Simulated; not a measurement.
# HS2Tl, a composed functional: a self-consistent calculation at fixed positions

Program: an electronic-structure code (development build), plane waves with its own PAW datasets. The cell is a known structure type with other elements put in, at an estimated volume, with no exact symmetry. It was generated, and needn't be a real material.

## Input

Lengths are in Å, energies in eV and positions fractional. Keys for the starting density, mixing and convergence are left out.

```yaml
crystal:
  lattice:
    - [1.86040033, 3.19198271, -0.01070837]
    - [-1.74693146, 3.12647116, 0.00260316]
    - [-1.8099334, 1.01146597, 6.87943514]
  atoms:
    - { symbol: H, position: [0.973495, 0.000906, 0.005055] }
    - { symbol: S, position: [0.257024, 0.492791, 0.809296] }
    - { symbol: S, position: [0.747198, 0.528111, 0.203522] }
    - { symbol: Tl, position: [0.482069, 0.003816, 0.505596] }
kpoints:
  mp_grid: { grid: [6, 6, 3], shift: [0.0, 0.0, 0.0] }
magnetization:
  spin_polarized: false
scf:
  occupations: { method: fermi_dirac }
  lower_state_search: "off"
hamiltonian:
  pseudopotentials: { kind: paw }
  xc: { exchange: { slater: 0.28, pbe: 0.72 }, correlation: pbe }
basis:
  ecutwfc: 420
```

## Result

- Free energy: -13123.3199 eV per cell, -3280.8300 eV per atom (its zero depends on the PAW datasets)
- Energy extrapolated to zero smearing: -13123.2763 eV per cell
- Valence electrons: 26
- k-points at the start of the run: 56
- Spin: not polarised

Electrons near each atom are the smooth valence density's integral over a sphere (radii in Å: H 0.66, S 1.32, Tl 1.40). The spheres may overlap, only waves up to 11 Å⁻¹ are summed, and the values aren't ionic charges.

| Atom | Electrons |
|---|---|
| H 1 | 0.36 |
| S 2 | 4.93 |
| S 3 | 4.93 |
| Tl 4 | 11.15 |

Long-wave Fourier components of the smooth valence density, as its integral over the cell times exp(-iG·r), in electrons:

| h k l | d, Å | Re | Im |
|---|---|---|---|
| 0 0 1 | 6.874 | -7.00 | 0.23 |
| 0 0 2 | 3.437 | 3.37 | -0.18 |
| 1 0 0 | 3.140 | -6.79 | -0.72 |
| 1 1 0 | 3.122 | -7.04 | -0.52 |
| 0 1 1 | 3.052 | -7.60 | 0.52 |
| 1 0 -1 | 3.046 | 2.47 | 1.00 |
| 1 1 1 | 3.017 | 2.52 | 1.03 |
| 0 1 0 | 2.950 | 2.40 | 0.16 |
| 1 0 1 | 2.698 | 10.3 | 0.33 |
| 1 1 -1 | 2.696 | 10.2 | 0.69 |
| 0 1 2 | 2.652 | 9.72 | -1.08 |
| 1 0 -2 | 2.528 | -7.13 | -1.05 |
| 1 1 2 | 2.504 | -6.94 | 0.24 |
| 0 1 -1 | 2.464 | -6.36 | -0.01 |

This state isn't known to be the ground state.
